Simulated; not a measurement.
# Cr2Be4, a composed functional: a self-consistent calculation at fixed positions

Program: an electronic-structure code (development build), plane waves with its own PAW datasets. The cell is a known structure type with other elements put in, at an estimated volume. It was generated, and needn't be a real material.

## Input

Lengths are in Å, energies in eV and positions fractional. Keys for the starting density, mixing and convergence are left out.

```yaml
crystal:
  lattice:
    - [5.068992, 0.0, 0.0]
    - [0.0, 4.560638, 0.0]
    - [0.0, 0.0, 2.664264]
  atoms:
    - { symbol: Cr, position: [0.0, 0.0, 0.0] }
    - { symbol: Cr, position: [0.5, 0.5, 0.5] }
    - { symbol: Be, position: [0.359, 0.27, 0.0] }
    - { symbol: Be, position: [0.641, 0.73, 0.0] }
    - { symbol: Be, position: [0.859, 0.23, 0.5] }
    - { symbol: Be, position: [0.141, 0.77, 0.5] }
kpoints:
  mp_grid: { grid: [4, 4, 7], shift: [0.5, 0.0, 0.0] }
magnetization:
  spin_polarized: false
scf:
  occupations: { method: methfessel_paxton, width: 0.0494 }
  lower_state_search: "off"
hamiltonian:
  pseudopotentials: { kind: paw }
  xc: { exchange: { rpw86: 0.47, b88: 0.53 }, correlation: lyp }
basis:
  ecutwfc: 420
```

## Result

- Free energy: -7147.0689 eV per cell, -1191.1781 eV per atom (its zero depends on the PAW datasets)
- Energy extrapolated to zero smearing: -7147.0684 eV per cell
- Valence electrons: 36
- k-points at the start of the run: 24
- Spin: not polarised

Electrons near each atom are the smooth valence density's integral over a sphere (radii in Å: Cr 1.40, Be 1.31). The spheres may overlap, only waves up to 11 Å⁻¹ are summed, and the values aren't ionic charges.

| Atom | Electrons |
|---|---|
| Cr 1 | 14.50 |
| Cr 2 | 14.50 |
| Be 3 | 3.15 |
| Be 4 | 3.15 |
| Be 5 | 3.15 |
| Be 6 | 3.15 |

Long-wave Fourier components of the smooth valence density, as its integral over the cell times exp(-iG·r), in electrons:

| h k l | d, Å | Re | Im |
|---|---|---|---|
| 1 1 0 | 3.390 | 20.9 | 0.00 |
| 1 -1 0 | 3.390 | 20.9 | 0.00 |
| 2 0 0 | 2.534 | 16.7 | 0.00 |
| 1 0 1 | 2.358 | 15.0 | 0.00 |
| 1 0 -1 | 2.358 | 15.0 | 0.00 |
| 0 1 1 | 2.300 | 14.9 | 0.00 |
| 0 1 -1 | 2.300 | 14.9 | 0.00 |
| 0 2 0 | 2.280 | 14.3 | 0.00 |
| 2 1 0 | 2.215 | 0.85 | 0.00 |
| 2 -1 0 | 2.215 | -0.85 | 0.00 |
| 1 1 1 | 2.095 | -0.27 | 0.00 |
| 1 1 -1 | 2.095 | -0.27 | 0.00 |
| 1 -1 1 | 2.095 | 0.27 | 0.00 |
| 1 -1 -1 | 2.095 | 0.27 | 0.00 |

This state isn't known to be the ground state.
